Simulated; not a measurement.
# ThSe2, r2SCAN: a self-consistent calculation at fixed positions

Program: an electronic-structure code (development build), plane waves with its own PAW datasets. The cell is a crystal's, with a point defect. It was generated, and needn't be a real material.

## Input

Lengths are in Å, energies in eV and positions fractional. Keys for the starting density, mixing and convergence are left out.

```yaml
crystal:
  lattice:
    - [-2.996894, 0.004166, 3.0041]
    - [3.003932, -0.026599, 3.011138]
    - [-0.030764, 5.991378, -0.022433]
  atoms:
    - { symbol: Th, position: [0.509942, 0.481004, 0.456711] }
    - { symbol: Se, position: [0.070161, 0.089445, 0.446549] }
    - { symbol: Se, position: [0.476815, 0.541867, 0.910044] }
kpoints:
  mp_grid: { grid: [4, 4, 3], shift: [0.0, 0.5, 0.0] }
magnetization:
  spin_polarized: false
scf:
  occupations: { method: fermi_dirac }
  lower_state_search: "off"
hamiltonian:
  pseudopotentials: { kind: paw }
  xc: r2scan
basis:
  ecutwfc: 500
```

## Result

- Free energy: -24204.4112 eV per cell, -8068.1371 eV per atom (its zero depends on the PAW datasets)
- Energy extrapolated to zero smearing: -24204.3934 eV per cell
- Valence electrons: 44
- k-points at the start of the run: 24
- Spin: not polarised

Electrons near each atom are the smooth valence density's integral over a sphere (radii in Å: Th 1.40, Se 1.40). The spheres may overlap, only waves up to 11 Å⁻¹ are summed, and the values aren't ionic charges.

| Atom | Electrons |
|---|---|
| Th 1 | 8.57 |
| Se 2 | 15.34 |
| Se 3 | 15.01 |

Long-wave Fourier components of the smooth valence density, as the integral over the cell of the density times exp(-iG·r), in electrons:

| h k l | d, Å | Re | Im |
|---|---|---|---|
| 0 0 1 | 5.991 | -9.40 | 0.89 |
| 0 1 0 | 4.253 | -7.93 | -4.45 |
| 1 0 0 | 4.243 | -7.47 | -7.16 |
| 0 1 -1 | 3.489 | -10.5 | 17.6 |
| 1 0 1 | 3.466 | -16.1 | -5.50 |
| 1 0 -1 | 3.459 | -14.6 | 11.7 |
| 0 1 1 | 3.448 | -18.4 | 1.03 |
| 1 1 0 | 3.007 | 20.6 | -10.4 |
| 1 -1 0 | 3.000 | 24.8 | 5.00 |
| 0 0 2 | 2.995 | 16.4 | 18.6 |
| 1 1 -1 | 2.696 | 2.57 | 4.13 |
| 1 -1 1 | 2.694 | -6.56 | 3.58 |
| 1 1 1 | 2.680 | -1.71 | 9.72 |
| 1 -1 -1 | 2.672 | -2.72 | 1.85 |

This state isn't known to be the ground state.
